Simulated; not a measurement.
# NaNbO3, PBE0: a self-consistent calculation at fixed positions

Program: an electronic-structure code (development build), plane waves with its own PAW datasets. The cell is strained, with displaced atoms. It was generated, and needn't be a real material.

## Input

Lengths are in Å, energies in eV and positions fractional. Keys for the starting density, mixing and convergence are left out.

```yaml
crystal:
  lattice:
    - [3.711309, 0.017556, 0.060676]
    - [0.017556, 3.804037, 0.044044]
    - [0.060676, 0.044044, 3.800461]
  atoms:
    - { symbol: Na, position: [0.009237, 0.001271, 0.992742], spin: 0.0 }
    - { symbol: Nb, position: [0.496943, 0.499401, 0.503579], spin: 1.0 }
    - { symbol: O, position: [0.506084, 0.497818, 0.997106], spin: 0.0 }
    - { symbol: O, position: [0.002425, 0.488387, 0.493778], spin: 0.0 }
    - { symbol: O, position: [0.493932, 0.999773, 0.497841], spin: 0.0 }
kpoints:
  mp_grid: { grid: [3, 3, 3], shift: [0, 0, 0] }
magnetization:
  spin_polarized: true
scf:
  occupations: { method: gaussian, width: 0.0129 }
hamiltonian:
  pseudopotentials: { kind: paw }
  xc: pbe0
basis:
  ecutwfc: 420
```

## Result

The hybrid ran on the mesh above. Its free energy and density were then corrected to a 5×5×5 mesh, by adding the change that a PBE run showed between the two meshes.

- Free energy: -7746.9634 eV per cell, -1549.3927 eV per atom (its zero depends on the PAW datasets)
- Valence electrons: 40
- k-points at the start of the run: 14
- Spin: collinear, with every site's spin moment under 0.01 μB

Electrons near each atom are the smooth valence density's integral over a sphere (radii in Å: Na 1.40, Nb 1.40, O 0.95). The spheres may overlap, only waves up to 11 Å⁻¹ are summed, and the values aren't ionic charges.

| Atom | Electrons |
|---|---|
| Na 1 | 8.30 |
| Nb 2 | 12.95 |
| O 3 | 5.92 |
| O 4 | 5.98 |
| O 5 | 5.92 |

Long-wave Fourier components of the smooth valence density, as the integral over the cell of the density times exp(-iG·r), in electrons:

| h k l | d, Å | Re | Im |
|---|---|---|---|
| 0 1 0 | 3.803 | -6.03 | -0.53 |
| 0 0 1 | 3.798 | -6.03 | 0.34 |
| 1 0 0 | 3.710 | -5.91 | -0.66 |
| 0 1 1 | 2.719 | 7.97 | 0.40 |
| 1 0 1 | 2.698 | 7.93 | 0.10 |
| 1 1 0 | 2.667 | 7.86 | -0.80 |
| 0 1 -1 | 2.657 | 7.84 | 0.03 |
| 1 -1 0 | 2.644 | 7.82 | -0.22 |
| 1 0 -1 | 2.612 | 7.71 | 0.16 |
| 1 1 1 | 2.224 | 11.8 | 0.39 |
| 1 -1 1 | 2.177 | 11.6 | -0.11 |
| 1 -1 -1 | 2.163 | 11.5 | -1.30 |
| 1 1 -1 | 2.144 | 11.5 | -0.82 |
| 0 2 0 | 1.902 | 17.1 | 0.45 |

This state isn't known to be the ground state.
